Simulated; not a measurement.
# Cd4As6I2, PBE: a self-consistent calculation at fixed positions

Program: an electronic-structure code (development build), plane waves with its own PAW datasets. The cell is a known structure type with other elements put in, at an estimated volume. It was generated, and needn't be a real material.

## Input

Lengths are in Å, energies in eV and positions fractional. Keys for the starting density, mixing and convergence are left out.

```yaml
crystal:
  lattice:
    - [4.222485, 4.78135, 0.0]
    - [4.222485, -4.78135, 0.0]
    - [1.310635, 0.0, -7.587799]
  atoms:
    - { symbol: Cd, position: [0.141, 0.859, 0.0] }
    - { symbol: Cd, position: [0.859, 0.141, 0.5] }
    - { symbol: Cd, position: [0.645, 0.355, 0.931] }
    - { symbol: Cd, position: [0.355, 0.645, 0.431] }
    - { symbol: As, position: [0.19, 0.104, 0.676] }
    - { symbol: As, position: [0.104, 0.19, 0.176] }
    - { symbol: As, position: [0.032, 0.452, 0.96] }
    - { symbol: As, position: [0.452, 0.032, 0.46] }
    - { symbol: As, position: [0.432, 0.344, 0.239] }
    - { symbol: As, position: [0.344, 0.432, 0.739] }
    - { symbol: I, position: [0.614, 0.866, 0.94] }
    - { symbol: I, position: [0.866, 0.614, 0.44] }
kpoints:
  mp_grid: { grid: [3, 3, 3], shift: [0.5, 0.5, 0.5] }
magnetization:
  spin_polarized: false
scf:
  occupations: { method: fermi_dirac, width: 0.0509 }
  lower_state_search: "off"
hamiltonian:
  pseudopotentials: { kind: paw }
  xc: pbe
basis:
  ecutwfc: 420
```

## Result

- Free energy: -77182.1426 eV per cell, -6431.8452 eV per atom (its zero depends on the PAW datasets)
- Energy extrapolated to zero smearing: -77182.1426 eV per cell
- Valence electrons: 204
- k-points at the start of the run: 10
- Spin: not polarised

Electrons near each atom are the smooth valence density's integral over a sphere (radii in Å: Cd 1.40, As 1.40, I 1.40). The spheres may overlap, only waves up to 11 Å⁻¹ are summed, and the values aren't ionic charges.

| Atom | Electrons |
|---|---|
| Cd 1 | 18.72 |
| Cd 2 | 18.72 |
| Cd 3 | 18.82 |
| Cd 4 | 18.82 |
| As 5 | 14.25 |
| As 6 | 14.25 |
| As 7 | 14.20 |
| As 8 | 14.20 |
| As 9 | 14.21 |
| As 10 | 14.21 |
| I 11 | 15.10 |
| I 12 | 15.10 |

Long-wave Fourier components of the smooth valence density, as its integral over the cell times exp(-iG·r), in electrons:

| h k l | d, Å | Re | Im |
|---|---|---|---|
| 0 1 0 | 6.278 | -4.34 | -23.3 |
| 1 0 0 | 6.278 | -4.34 | -23.3 |
| 0 1 1 | 5.174 | -5.52 | 1.23 |
| 1 0 1 | 5.174 | 5.52 | -1.23 |
| 1 -1 0 | 4.781 | 5.54 | 0.00 |
| 0 1 -1 | 4.558 | -9.72 | -1.66 |
| 1 0 -1 | 4.558 | 9.72 | 1.66 |
| 1 1 0 | 4.161 | 12.2 | -5.03 |
| 1 -1 1 | 4.045 | -0.68 | -19.9 |
| 1 -1 -1 | 4.045 | 0.68 | -19.9 |
| 0 0 2 | 3.794 | 51.7 | 29.3 |
| 0 1 2 | 3.449 | -8.85 | 8.09 |
| 1 0 2 | 3.449 | -8.85 | 8.09 |
| 0 2 0 | 3.139 | 3.99 | 2.12 |

This state isn't known to be the ground state.
